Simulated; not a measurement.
# NiI2, PBE: a self-consistent calculation at fixed positions

Program: an electronic-structure code (development build), plane waves with its own PAW datasets. The cell is strained, with displaced atoms. It was generated, and needn't be a real material.

## Input

Lengths are in Å, energies in eV and positions fractional. Keys for the starting density, mixing and convergence are left out.

```yaml
crystal:
  lattice:
    - [3.773045, 0.027792, -0.018329]
    - [-1.862454, 3.25006, 0.039574]
    - [-1.909291, 1.133079, 6.521213]
  atoms:
    - { symbol: Ni, position: [0.963122, 0.98491, 0.016342] }
    - { symbol: I, position: [0.174429, 0.679492, 0.746084] }
    - { symbol: I, position: [0.722216, 0.249073, 0.248307] }
kpoints:
  mp_grid: { grid: [6, 6, 3], shift: [0.0, 0.0, 0.0] }
magnetization:
  spin_polarized: false
scf:
  occupations: { method: fermi_dirac }
  lower_state_search: "off"
hamiltonian:
  pseudopotentials: { kind: paw }
  xc: pbe
basis:
  ecutwfc: 420
```

## Result

- Free energy: -20865.4980 eV per cell, -6955.1660 eV per atom (its zero depends on the PAW datasets)
- Energy extrapolated to zero smearing: -20865.4342 eV per cell
- Valence electrons: 52
- k-points at the start of the run: 56
- Spin: not polarised

Electrons near each atom are the smooth valence density's integral over a sphere (radii in Å: Ni 1.38, I 1.40). The spheres may overlap, only waves up to 11 Å⁻¹ are summed, and the values aren't ionic charges.

| Atom | Electrons |
|---|---|
| Ni 1 | 17.42 |
| I 2 | 15.04 |
| I 3 | 15.11 |

Long-wave Fourier components of the smooth valence density, as its integral over the cell times exp(-iG·r), in electrons:

| h k l | d, Å | Re | Im |
|---|---|---|---|
| 0 0 1 | 6.501 | 16.5 | -1.70 |
| 0 0 2 | 3.250 | -7.74 | -3.66 |
| 1 0 0 | 3.242 | 16.7 | 4.25 |
| 1 -1 -1 | 3.211 | 15.2 | 3.46 |
| 0 1 0 | 3.209 | 9.43 | 0.30 |
| 1 0 -1 | 3.114 | -6.58 | -1.69 |
| 0 1 1 | 3.112 | -5.88 | -4.99 |
| 1 -1 0 | 3.063 | -6.79 | -0.18 |
| 1 0 1 | 2.727 | 30.0 | 7.75 |
| 1 -1 -2 | 2.724 | 30.5 | 5.57 |
| 0 1 -1 | 2.689 | 30.0 | 6.19 |
| 0 1 2 | 2.526 | 16.1 | -0.38 |
| 1 0 -2 | 2.513 | 8.94 | 4.57 |
| 1 -1 1 | 2.473 | 11.2 | 0.29 |

This state isn't known to be the ground state.
